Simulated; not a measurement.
# Cu3Se4Sb, PBE: a self-consistent calculation at fixed positions

Program: an electronic-structure code (development build), plane waves with its own PAW datasets. The cell is a crystal's, with a point defect. It was generated, and needn't be a real material.

## Input

Lengths are in Å, energies in eV and positions fractional. Keys for the starting density, mixing and convergence are left out.

```yaml
crystal:
  lattice:
    - [0.007199, 5.59099, 0.084833]
    - [5.621628, 0.007199, 0.071837]
    - [2.742841, 2.714574, -5.854371]
  atoms:
    - { symbol: Cu, position: [0.544253, 0.511634, 0.991036], spin: 1, spin_axis: [-0.30788, -0.04713, -0.95026] }
    - { symbol: Se, position: [0.001902, 0.972108, 0.991423] }
    - { symbol: Se, position: [0.638515, 0.620993, 0.252173] }
    - { symbol: Sb, position: [0.430142, 0.915085, 0.712754] }
    - { symbol: Se, position: [0.121003, 0.151109, 0.269737] }
    - { symbol: Se, position: [0.824298, 0.375733, 0.727412] }
    - { symbol: Cu, position: [0.746852, 0.291204, 0.491932], spin: 1, spin_axis: [0.68016, -0.00657, 0.73304] }
    - { symbol: Cu, position: [0.269416, 0.760494, 0.512659], spin: 1, spin_axis: [-0.03738, 0.64713, 0.76147] }
kpoints:
  mp_grid: { grid: [4, 4, 3], shift: [0.5, 0.0, 0.5] }
magnetization:
  noncollinear: true
  spin_orbit: false
scf:
  occupations: { method: gaussian, width: 0.022 }
hamiltonian:
  pseudopotentials: { kind: paw }
  xc: pbe
basis:
  ecutwfc: 420
```

## Result

- Free energy: -48234.4995 eV per cell, -6029.3124 eV per atom (its zero depends on the PAW datasets)
- Energy extrapolated to zero smearing: -48234.4988 eV per cell
- Valence electrons: 136
- k-points at the start of the run: 48
- Spin: spinor wavefunctions, with every site's spin moment under 0.01 μB

Electrons near each atom are the smooth valence density's integral over a sphere (radii in Å: Cu 1.40, Se 1.40, Sb 1.40). The spheres may overlap, only waves up to 11 Å⁻¹ are summed, and the values aren't ionic charges.

| Atom | Electrons |
|---|---|
| Cu 1 | 18.55 |
| Se 2 | 14.91 |
| Se 3 | 15.17 |
| Sb 4 | 13.26 |
| Se 5 | 14.90 |
| Se 6 | 15.23 |
| Cu 7 | 19.27 |
| Cu 8 | 18.48 |

Long-wave Fourier components of the smooth valence density, as its integral over the cell times exp(-iG·r), in electrons:

| h k l | d, Å | Re | Im |
|---|---|---|---|
| 0 0 1 | 5.929 | -10.3 | 0.38 |
| 0 1 0 | 5.128 | -8.16 | -1.08 |
| 1 0 0 | 5.114 | -8.87 | 12.8 |
| 0 1 1 | 5.031 | -2.75 | 6.78 |
| 1 0 1 | 5.000 | -3.99 | -1.02 |
| 1 1 1 | 3.967 | -7.14 | 11.3 |
| 1 -1 0 | 3.959 | -1.35 | -11.1 |
| 1 1 0 | 3.357 | 51.3 | -51.9 |
| 1 -1 -1 | 3.298 | 54.1 | 39.8 |
| 1 -1 1 | 3.288 | 61.3 | -43.3 |
| 1 0 -1 | 3.273 | 2.91 | 8.65 |
| 0 1 -1 | 3.272 | -2.32 | 2.15 |
| 1 1 2 | 3.240 | 54.5 | 32.8 |
| 0 1 2 | 3.196 | 1.12 | 6.89 |

This state isn't known to be the ground state.
